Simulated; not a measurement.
# NiB3P4, r2SCAN: a self-consistent calculation at fixed positions

Program: an electronic-structure code (development build), plane waves with its own PAW datasets. The cell is a known structure type with other elements put in, then strained and with its atoms displaced. It was generated, and needn't be a real material.

## Input

Lengths are in Å, energies in eV and positions fractional. Keys for the starting density, mixing and convergence are left out.

```yaml
crystal:
  lattice:
    - [-0.000481, 4.665349, 0.000319]
    - [4.667094, -0.000481, 8.8e-05]
    - [2.333218, 2.332114, -4.678799]
  atoms:
    - { symbol: Ni, position: [0.960334, 0.990526, 0.03576] }
    - { symbol: B, position: [0.454945, 0.479757, 0.008875] }
    - { symbol: P, position: [0.607565, 0.124544, 0.230184] }
    - { symbol: P, position: [0.888412, 0.877553, 0.766433] }
    - { symbol: P, position: [0.095843, 0.64508, 0.243792] }
    - { symbol: P, position: [0.359245, 0.395094, 0.763711] }
    - { symbol: B, position: [0.25176, 0.735105, 0.492315] }
    - { symbol: B, position: [0.77763, 0.275711, 0.480647] }
kpoints:
  mp_grid: { grid: [4, 4, 4], shift: [0.0, 0.0, 0.5] }
magnetization:
  spin_polarized: false
scf:
  occupations: { method: fermi_dirac, width: 0.0722 }
  lower_state_search: "off"
hamiltonian:
  pseudopotentials: { kind: paw }
  xc: r2scan
basis:
  ecutwfc: 500
```

## Result

- Free energy: -9350.2247 eV per cell, -1168.7781 eV per atom (its zero depends on the PAW datasets)
- Energy extrapolated to zero smearing: -9350.1951 eV per cell
- Valence electrons: 47
- k-points at the start of the run: 32
- Spin: not polarised

Electrons near each atom are the smooth valence density's integral over a sphere (radii in Å: Ni 1.38, B 1.15, P 1.39). The spheres may overlap, only waves up to 11 Å⁻¹ are summed, and the values aren't ionic charges.

| Atom | Electrons |
|---|---|
| Ni 1 | 19.35 |
| B 2 | 3.14 |
| P 3 | 5.62 |
| P 4 | 5.02 |
| P 5 | 5.78 |
| P 6 | 5.15 |
| B 7 | 3.05 |
| B 8 | 2.85 |

Long-wave Fourier components of the smooth valence density, as its integral over the cell times exp(-iG·r), in electrons:

| h k l | d, Å | Re | Im |
|---|---|---|---|
| 0 0 1 | 4.679 | 14.5 | -4.03 |
| 0 1 0 | 4.177 | 13.0 | 1.19 |
| 0 1 1 | 4.176 | 13.9 | -3.25 |
| 1 0 0 | 4.176 | 13.9 | 3.01 |
| 1 0 1 | 4.175 | 13.7 | 0.32 |
| 1 -1 0 | 3.300 | 12.5 | 2.60 |
| 1 1 1 | 3.299 | 12.6 | 3.30 |
| 1 -1 -1 | 2.697 | 16.1 | -0.15 |
| 1 -1 1 | 2.697 | 15.6 | 4.95 |
| 1 1 0 | 2.696 | 15.5 | 9.51 |
| 1 1 2 | 2.696 | 16.2 | -6.56 |
| 0 1 -1 | 2.594 | 11.5 | 3.42 |
| 0 1 2 | 2.593 | 10.3 | -5.19 |
| 1 0 -1 | 2.593 | 9.64 | 5.56 |

This state isn't known to be the ground state.
